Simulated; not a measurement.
# Ir4Sb4S4Al2ZnSe4, PBE: a self-consistent calculation at fixed positions

Program: an electronic-structure code (development build), plane waves with its own PAW datasets. The cell is a stack of two films. It was generated, and needn't be a real material.

## Input

Lengths are in Å, energies in eV and positions fractional. Keys for the starting density, mixing and convergence are left out.

```yaml
crystal:
  lattice:
    - [5.800966, 0.025312, 0.013396]
    - [-0.025312, -5.628246, -0.004611]
    - [0.027308, 0.0094, 11.735106]
  atoms:
    - { symbol: Ir, position: [0.749637, 0.584284, 0.421567] }
    - { symbol: Ir, position: [0.750486, 0.081613, 0.132746] }
    - { symbol: Ir, position: [0.265897, 0.087557, 0.42179] }
    - { symbol: Ir, position: [0.242399, 0.591603, 0.133892] }
    - { symbol: Sb, position: [0.134727, 0.949911, 0.067481] }
    - { symbol: Sb, position: [0.370138, 0.465346, 0.481787] }
    - { symbol: Sb, position: [0.866992, 0.454615, 0.067381] }
    - { symbol: Sb, position: [0.628505, 0.963935, 0.479741] }
    - { symbol: S, position: [0.375037, 0.202038, 0.200121] }
    - { symbol: S, position: [0.135263, 0.700029, 0.344573] }
    - { symbol: S, position: [0.624211, 0.697634, 0.206105] }
    - { symbol: S, position: [0.878068, 0.202482, 0.346105] }
    - { symbol: Al, position: [0.588395, 0.722133, 0.610921] }
    - { symbol: Zn, position: [0.596684, 0.216001, 0.816725] }
    - { symbol: Se, position: [0.870184, 0.481999, 0.696495] }
    - { symbol: Se, position: [0.854532, 0.937813, 0.919412] }
    - { symbol: Se, position: [0.317078, 0.949169, 0.702974] }
    - { symbol: Se, position: [0.331345, 0.498962, 0.92393] }
    - { symbol: Al, position: [0.093259, 0.709267, 0.811894] }
kpoints:
  mp_grid: { grid: [3, 3, 2], shift: [0.5, 0.0, 0.5] }
magnetization:
  spin_polarized: false
scf:
  occupations: { method: fermi_dirac }
  lower_state_search: "off"
hamiltonian:
  pseudopotentials: { kind: paw }
  xc: pbe
basis:
  ecutwfc: 420
```

## Result

- Free energy: -103551.0927 eV per cell, -5450.0575 eV per atom (its zero depends on the PAW datasets)
- Energy extrapolated to zero smearing: -103550.9495 eV per cell
- Valence electrons: 234
- k-points at the start of the run: 9
- Spin: not polarised

Electrons near each atom are the smooth valence density's integral over a sphere (radii in Å: Ir 1.40, Sb 1.40, S 1.32, Al 1.40, Zn 1.40, Se 1.40). The spheres may overlap, only waves up to 11 Å⁻¹ are summed, and the values aren't ionic charges.

| Atom | Electrons |
|---|---|
| Ir 1 | 16.35 |
| Ir 2 | 16.29 |
| Ir 3 | 16.31 |
| Ir 4 | 16.41 |
| Sb 5 | 13.75 |
| Sb 6 | 13.72 |
| Sb 7 | 13.51 |
| Sb 8 | 13.95 |
| S 9 | 5.39 |
| S 10 | 5.40 |
| S 11 | 5.40 |
| S 12 | 5.36 |
| Al 13 | 3.15 |
| Zn 14 | 11.14 |
| Se 15 | 15.19 |
| Se 16 | 15.35 |
| Se 17 | 15.24 |
| Se 18 | 15.18 |
| Al 19 | 2.77 |

Long-wave Fourier components of the smooth valence density, as its integral over the cell times exp(-iG·r), in electrons:

| h k l | d, Å | Re | Im |
|---|---|---|---|
| 0 0 1 | 11.735 | 8.98 | -16.3 |
| 0 0 2 | 5.867 | 27.9 | 0.21 |
| 1 0 0 | 5.801 | -4.68 | 1.91 |
| 0 1 0 | 5.628 | -0.28 | 2.33 |
| 1 0 1 | 5.210 | 23.6 | -5.77 |
| 1 0 -1 | 5.191 | 28.4 | 7.00 |
| 0 1 -1 | 5.078 | -1.21 | -0.95 |
| 0 1 1 | 5.072 | 3.18 | 0.47 |
| 1 0 2 | 4.135 | -4.37 | -15.5 |
| 1 0 -2 | 4.116 | 2.51 | 12.1 |
| 0 1 -2 | 4.065 | -7.84 | 3.97 |
| 0 1 2 | 4.058 | 2.94 | 7.69 |
| 1 -1 0 | 4.057 | -11.2 | -7.60 |
| 1 1 0 | 4.022 | 3.95 | 9.80 |

This state isn't known to be the ground state.
